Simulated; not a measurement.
# CaMg2Sb2, PBE0: a self-consistent calculation at fixed positions

Program: an electronic-structure code (development build), plane waves with its own PAW datasets. The cell matches entry 7221200 of the Crystallography Open Database, at 1.000 times its volume per atom.

## Input

Lengths are in Å, energies in eV and positions fractional. Keys for the starting density, mixing and convergence are left out.

```yaml
crystal:
  lattice:
    - [4.660771, 0.0, 0.0]
    - [-2.330385, 4.036347, 0.0]
    - [0.0, 0.0, 7.581254]
  atoms:
    - { symbol: Ca, position: [0.0, 0.0, 0.0] }
    - { symbol: Mg, position: [0.3333, 0.6667, 0.6315] }
    - { symbol: Mg, position: [0.6667, 0.3333, 0.3685] }
    - { symbol: Sb, position: [0.3333, 0.6667, 0.246] }
    - { symbol: Sb, position: [0.6667, 0.3333, 0.754] }
kpoints:
  mp_grid: { grid: [3, 3, 1], shift: [0, 0, 0] }
magnetization:
  spin_polarized: false
scf:
  occupations: { method: fermi_dirac }
hamiltonian:
  pseudopotentials: { kind: paw }
  xc: pbe0
basis:
  ecutwfc: 420
```

## Result

The hybrid ran on the mesh above. Its free energy and density were then corrected to a 5×5×3 mesh, by adding the change that a PBE run showed between the two meshes.

- Free energy: -18646.4812 eV per cell, -3729.2962 eV per atom (its zero depends on the PAW datasets)
- Valence electrons: 60
- k-points at the start of the run: 4
- Spin: not polarised

Electrons near each atom are the smooth valence density's integral over a sphere (radii in Å: Ca 1.40, Mg 1.40, Sb 1.40). The spheres may overlap, only waves up to 11 Å⁻¹ are summed, and the values aren't ionic charges.

| Atom | Electrons |
|---|---|
| Ca 1 | 8.32 |
| Mg 2 | 8.88 |
| Mg 3 | 8.88 |
| Sb 4 | 13.28 |
| Sb 5 | 13.28 |

Long-wave Fourier components of the smooth valence density, as its integral over the cell times exp(-iG·r), in electrons:

| h k l | d, Å | Re | Im |
|---|---|---|---|
| 0 0 1 | 7.581 | -3.03 | 0.00 |
| 1 0 0 | 4.036 | -12.1 | 0.00 |
| 0 1 0 | 4.036 | -12.1 | 0.00 |
| 1 -1 0 | 4.036 | -12.2 | 0.00 |
| 0 0 2 | 3.791 | -15.9 | 0.00 |
| 1 0 1 | 3.563 | 3.14 | 0.00 |
| 1 0 -1 | 3.563 | 19.2 | 0.00 |
| 0 1 1 | 3.563 | 19.2 | 0.00 |
| 0 1 -1 | 3.563 | 3.14 | 0.00 |
| 1 -1 1 | 3.563 | 19.2 | 0.00 |
| 1 -1 -1 | 3.563 | 3.15 | 0.00 |
| 0 1 2 | 2.763 | 26.4 | 0.00 |
| 0 1 -2 | 2.763 | 1.53 | 0.00 |
| 1 0 2 | 2.763 | 1.53 | 0.00 |

This state isn't known to be the ground state.
